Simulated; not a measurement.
# O6CuSr2Mo, r2SCAN +U: a self-consistent calculation at fixed positions

Program: an electronic-structure code (development build), plane waves with its own PAW datasets. The cell is a known structure type with other elements put in, at an estimated volume. It was generated, and needn't be a real material.

## Input

Lengths are in Å, energies in eV and positions fractional. Keys for the starting density, mixing and convergence are left out.

```yaml
crystal:
  lattice:
    - [0.0, 3.954715, 3.954715]
    - [3.954715, 0.0, 3.954715]
    - [3.954715, 3.954715, 0.0]
  atoms:
    - { symbol: O, position: [0.75, 0.25, 0.25] }
    - { symbol: O, position: [0.25, 0.75, 0.25] }
    - { symbol: O, position: [0.25, 0.75, 0.75] }
    - { symbol: O, position: [0.75, 0.25, 0.75] }
    - { symbol: O, position: [0.25, 0.25, 0.75] }
    - { symbol: O, position: [0.75, 0.75, 0.25] }
    - { symbol: Cu, position: [0.5, 0.5, 0.5], spin: -1.0 }
    - { symbol: Sr, position: [0.25, 0.25, 0.25] }
    - { symbol: Sr, position: [0.75, 0.75, 0.75] }
    - { symbol: Mo, position: [0.0, 0.0, 0.0], spin: 2.0 }
kpoints:
  mp_grid: { grid: [4, 4, 4], shift: [0.0, 0.0, 0.0] }
magnetization:
  spin_polarized: true
scf:
  occupations: { method: fermi_dirac }
hamiltonian:
  pseudopotentials: { kind: paw }
  xc: r2scan
  hubbard:
    projectors: all-electron-ortho-atomic
    sites:
      - { species: Cu, l: d, u_eff: 4.64 }
      - { species: Mo, l: d, u_eff: 1.47 }
      - { species: O, l: p, u_eff: 4.64 }
    v: [{ species: [Cu, O], l: [d, p], v: 0.98, r_cut: 2.373 }]
basis:
  ecutwfc: 500
```

## Result

- Free energy: -22115.6687 eV per cell, -2211.5669 eV per atom (its zero depends on the PAW datasets)
- Energy extrapolated to zero smearing: -22115.6632 eV per cell
- Valence electrons: 89
- k-points at the start of the run: 36 (the crystal's symmetry wasn't imposed)
- Spin: collinear
- Total spin moment of the cell: about -1.0 μB

Electrons near each atom are the smooth valence density's integral over a sphere (radii in Å: O 0.95, Cu 1.40, Sr 1.40, Mo 1.40). The spheres may overlap, only waves up to 11 Å⁻¹ are summed, and the values aren't ionic charges. The spin moments are the program's own, from other spheres that don't overlap.

| Atom | Electrons | Spin moment, μB |
|---|---|---|
| O 1 | 5.79 | -0.02 |
| O 2 | 5.79 | -0.02 |
| O 3 | 5.79 | -0.02 |
| O 4 | 5.79 | -0.02 |
| O 5 | 5.79 | -0.06 |
| O 6 | 5.79 | -0.06 |
| Cu 7 | 19.20 | -0.83 |
| Sr 8 | 7.98 | 0.00 |
| Sr 9 | 7.98 | 0.00 |
| Mo 10 | 13.05 | 0.00 |

Long-wave Fourier components of the smooth valence density, as the integral over the cell of the density times exp(-iG·r), in electrons:

| h k l | d, Å | Re | Im |
|---|---|---|---|
| 0 0 1 | 4.566 | -6.43 | 0.00 |
| 0 1 0 | 4.566 | -6.43 | 0.00 |
| 1 0 0 | 4.566 | -6.43 | 0.00 |
| 1 1 1 | 4.566 | -6.43 | 0.00 |
| 0 1 1 | 3.955 | 23.4 | 0.00 |
| 1 0 1 | 3.955 | 23.4 | 0.00 |
| 1 1 0 | 3.955 | 23.5 | 0.00 |
| 0 1 -1 | 2.796 | 20.5 | 0.00 |
| 1 0 -1 | 2.796 | 20.5 | 0.00 |
| 1 1 2 | 2.796 | 20.4 | 0.00 |
| 1 2 1 | 2.796 | 20.5 | 0.00 |
| 1 -1 0 | 2.796 | 20.4 | 0.00 |
| 2 1 1 | 2.796 | 20.5 | 0.00 |
| 0 1 2 | 2.385 | -7.18 | 0.00 |

This state isn't known to be the ground state.
